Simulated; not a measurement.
# Mg2I4, PBE with spin-orbit coupling: a self-consistent calculation at fixed positions

Program: an electronic-structure code (development build), plane waves with its own PAW datasets. The cell is strained, with displaced atoms. It was generated, and needn't be a real material.

## Input

Lengths are in Å, energies in eV and positions fractional. Keys for the starting density, mixing and convergence are left out.

```yaml
crystal:
  lattice:
    - [6.256981, 3.60619, 0.002193]
    - [-2.088892, 3.611788, 0.004926]
    - [-0.002271, 0.008142, 6.930404]
  atoms:
    - { symbol: Mg, position: [0.992569, 0.100201, 0.985694] }
    - { symbol: Mg, position: [0.485163, 0.415393, 0.033632] }
    - { symbol: I, position: [0.160084, 0.443117, 0.275522] }
    - { symbol: I, position: [0.631993, 0.958094, 0.193767] }
    - { symbol: I, position: [0.332293, 0.941846, 0.763658] }
    - { symbol: I, position: [0.788531, 0.546293, 0.735453] }
kpoints:
  mp_grid: { grid: [3, 4, 3], shift: [0.5, 0.0, 0.0] }
magnetization:
  noncollinear: true
  spin_orbit: true
scf:
  occupations: { method: fermi_dirac }
hamiltonian:
  pseudopotentials: { kind: paw_fr }
  xc: pbe
basis:
  ecutwfc: 420
```

## Result

- Free energy: -33916.7317 eV per cell, -5652.7886 eV per atom (its zero depends on the PAW datasets)
- Energy extrapolated to zero smearing: -33916.7317 eV per cell
- Valence electrons: 88
- k-points at the start of the run: 19
- Spin: spinor wavefunctions, with every site's spin moment under 0.01 μB

Electrons near each atom are the smooth valence density's integral over a sphere (radii in Å: Mg 1.40, I 1.40). The spheres may overlap, only waves up to 11 Å⁻¹ are summed, and the values aren't ionic charges.

| Atom | Electrons |
|---|---|
| Mg 1 | 8.71 |
| Mg 2 | 9.04 |
| I 3 | 15.13 |
| I 4 | 15.25 |
| I 5 | 15.12 |
| I 6 | 15.11 |

Long-wave Fourier components of the smooth valence density, as its integral over the cell times exp(-iG·r), in electrons:

| h k l | d, Å | Re | Im |
|---|---|---|---|
| 1 0 0 | 7.222 | -6.03 | -0.54 |
| 0 0 1 | 6.930 | 20.5 | 0.01 |
| 1 0 1 | 5.002 | -8.80 | 3.18 |
| 1 0 -1 | 4.999 | -1.60 | 2.29 |
| 0 1 0 | 4.172 | -0.35 | -1.74 |
| 1 -1 0 | 3.615 | -3.55 | 4.19 |
| 2 0 0 | 3.611 | -7.38 | -4.63 |
| 1 1 0 | 3.610 | -14.5 | -8.01 |
| 0 1 1 | 3.578 | -1.84 | -4.56 |
| 0 1 -1 | 3.571 | 16.2 | -8.23 |
| 0 0 2 | 3.465 | -27.6 | -5.64 |
| 1 -1 -1 | 3.208 | -25.8 | 5.33 |
| 1 1 1 | 3.205 | 43.0 | 10.3 |
| 2 0 1 | 3.203 | -18.6 | -10.2 |

This state isn't known to be the ground state.
